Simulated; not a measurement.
# Ru2TbGa2, r2SCAN: a self-consistent calculation at fixed positions

Program: an electronic-structure code (development build), plane waves with its own PAW datasets. The cell is a known structure type with other elements put in, then strained and with its atoms displaced. It was generated, and needn't be a real material.

## Input

Lengths are in Å, energies in eV and positions fractional. Keys for the starting density, mixing and convergence are left out.

```yaml
crystal:
  lattice:
    - [0.049749, 4.362426, 0.052978]
    - [4.039608, 0.049749, 0.061342]
    - [1.973945, 2.144998, -4.848167]
  atoms:
    - { symbol: Ru, position: [0.81414, 0.190206, 0.486658] }
    - { symbol: Ru, position: [0.293442, 0.771374, 0.516219] }
    - { symbol: Tb, position: [0.004715, 0.97671, 0.020073] }
    - { symbol: Ga, position: [0.418595, 0.39267, 0.228346] }
    - { symbol: Ga, position: [0.663965, 0.583074, 0.709401] }
kpoints:
  mp_grid: { grid: [5, 5, 4], shift: [0.5, 0.5, 0.5] }
magnetization:
  spin_polarized: false
scf:
  occupations: { method: cold, width: 0.0836 }
hamiltonian:
  pseudopotentials: { kind: paw }
  xc: r2scan
basis:
  ecutwfc: 500
```

## Result

- Free energy: -29314.7155 eV per cell, -5862.9431 eV per atom (its zero depends on the PAW datasets)
- Energy extrapolated to zero smearing: -29314.7152 eV per cell
- Valence electrons: 77
- k-points at the start of the run: 50
- Spin: not polarised

Electrons near each atom are the smooth valence density's integral over a sphere (radii in Å: Ru 1.40, Tb 1.40, Ga 1.40). The spheres may overlap, only waves up to 11 Å⁻¹ are summed, and the values aren't ionic charges.

| Atom | Electrons |
|---|---|
| Ru 1 | 15.45 |
| Ru 2 | 15.40 |
| Tb 3 | 16.79 |
| Ga 4 | 12.51 |
| Ga 5 | 12.92 |

Long-wave Fourier components of the smooth valence density, as its integral over the cell times exp(-iG·r), in electrons:

| h k l | d, Å | Re | Im |
|---|---|---|---|
| 0 0 1 | 4.903 | -12.4 | -1.96 |
| 1 0 0 | 4.020 | 0.94 | 2.93 |
| 1 0 1 | 3.949 | 0.78 | -1.51 |
| 0 1 0 | 3.772 | 2.32 | 1.38 |
| 0 1 1 | 3.696 | -4.41 | -3.39 |
| 1 1 1 | 2.997 | 11.0 | 4.33 |
| 1 -1 0 | 2.929 | 11.8 | 0.18 |
| 1 0 -1 | 2.646 | 19.1 | -3.61 |
| 1 1 0 | 2.602 | 29.5 | -3.00 |
| 1 0 2 | 2.586 | 21.1 | -0.39 |
| 0 1 -1 | 2.577 | 17.2 | 1.20 |
| 1 -1 1 | 2.520 | 25.3 | -10.3 |
| 1 1 2 | 2.515 | 19.3 | -5.89 |
| 1 -1 -1 | 2.509 | 19.8 | -5.01 |

This state isn't known to be the ground state.
